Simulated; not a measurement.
# V3Sc, PBEsol +U with spin-orbit coupling: a self-consistent calculation at fixed positions

Program: an electronic-structure code (development build), plane waves with its own PAW datasets. The cell is a known structure type with other elements put in, at an estimated volume. It was generated, and needn't be a real material.

## Input

Lengths are in Å, energies in eV and positions fractional. Keys for the starting density, mixing and convergence are left out.

```yaml
crystal:
  lattice:
    - [3.98301, 0.0, 0.0]
    - [0.0, 3.98301, 0.0]
    - [0.0, 0.0, 3.98301]
  atoms:
    - { symbol: V, position: [0.0, 0.5, 0.5], spin: 2, spin_axis: [0.5163, -0.68676, -0.51166] }
    - { symbol: V, position: [0.5, 0.0, 0.5], spin: 2, spin_axis: [0.64049, -0.22622, 0.73389] }
    - { symbol: V, position: [0.5, 0.5, 0.0], spin: 2, spin_axis: [-0.26054, 0.84413, -0.46858] }
    - { symbol: Sc, position: [0.0, 0.0, 0.0] }
kpoints:
  mp_grid: { grid: [5, 5, 5], shift: [0.5, 0.5, 0.5] }
magnetization:
  noncollinear: true
  spin_orbit: true
scf:
  occupations: { method: fermi_dirac }
hamiltonian:
  pseudopotentials: { kind: paw_fr }
  xc: pbesol
  hubbard:
    projectors: all-electron-ortho-atomic
    sites: [{ species: V, l: d, u_eff: 4.36 }]
basis:
  ecutwfc: 420
```

## Result

- Free energy: -10755.5517 eV per cell, -2688.8879 eV per atom (its zero depends on the PAW datasets)
- Energy extrapolated to zero smearing: -10755.5079 eV per cell
- Valence electrons: 50
- k-points at the start of the run: 63
- Spin: spinor wavefunctions
- Total spin moment of the cell: about (0.0, 0.0, 0.0) μB

Electrons near each atom are the smooth valence density's integral over a sphere (radii in Å: V 1.40, Sc 1.40). The spheres may overlap, only waves up to 11 Å⁻¹ are summed, and the values aren't ionic charges. The spin moments are the program's own, under a smooth weight round each atom that overlaps its neighbours', so an atom can show some of a neighbour's spin and they needn't add up to the total.

| Atom | Electrons | Spin moment (x, y, z), μB |
|---|---|---|
| V 1 | 12.26 | 2.12, -0.78, 0.93 |
| V 2 | 12.26 | -1.48, 1.41, 1.34 |
| V 3 | 12.26 | -0.65, -0.64, -2.27 |
| Sc 4 | 9.96 | 0.00, 0.00, 0.00 |

Eigenvalues of the Hubbard occupation matrices (spin and orbital together):

- V 1 3d: 0.04 0.06 0.06 0.06 0.10 0.28 0.78 0.83 0.84 0.89
- V 2 3d: 0.04 0.06 0.06 0.06 0.10 0.28 0.78 0.83 0.84 0.89
- V 3 3d: 0.04 0.06 0.06 0.06 0.10 0.28 0.78 0.83 0.84 0.89

Long-wave Fourier components of the smooth valence density, as its integral over the cell times exp(-iG·r), in electrons:

| h k l | d, Å | Re | Im |
|---|---|---|---|
| 0 0 1 | 3.983 | -2.13 | 0.00 |
| 0 1 0 | 3.983 | -2.13 | 0.00 |
| 1 0 0 | 3.983 | -2.13 | 0.00 |
| 0 1 1 | 2.816 | -1.95 | 0.00 |
| 0 1 -1 | 2.816 | -1.95 | 0.00 |
| 1 0 1 | 2.816 | -1.95 | 0.00 |
| 1 0 -1 | 2.816 | -1.95 | 0.00 |
| 1 1 0 | 2.816 | -1.95 | 0.00 |
| 1 -1 0 | 2.816 | -1.95 | 0.00 |
| 1 1 1 | 2.300 | 24.8 | 0.00 |
| 1 1 -1 | 2.300 | 24.8 | 0.00 |
| 1 -1 1 | 2.300 | 24.8 | 0.00 |
| 1 -1 -1 | 2.300 | 24.8 | 0.00 |
| 0 0 2 | 1.992 | 21.3 | 0.00 |

This state isn't known to be the ground state.
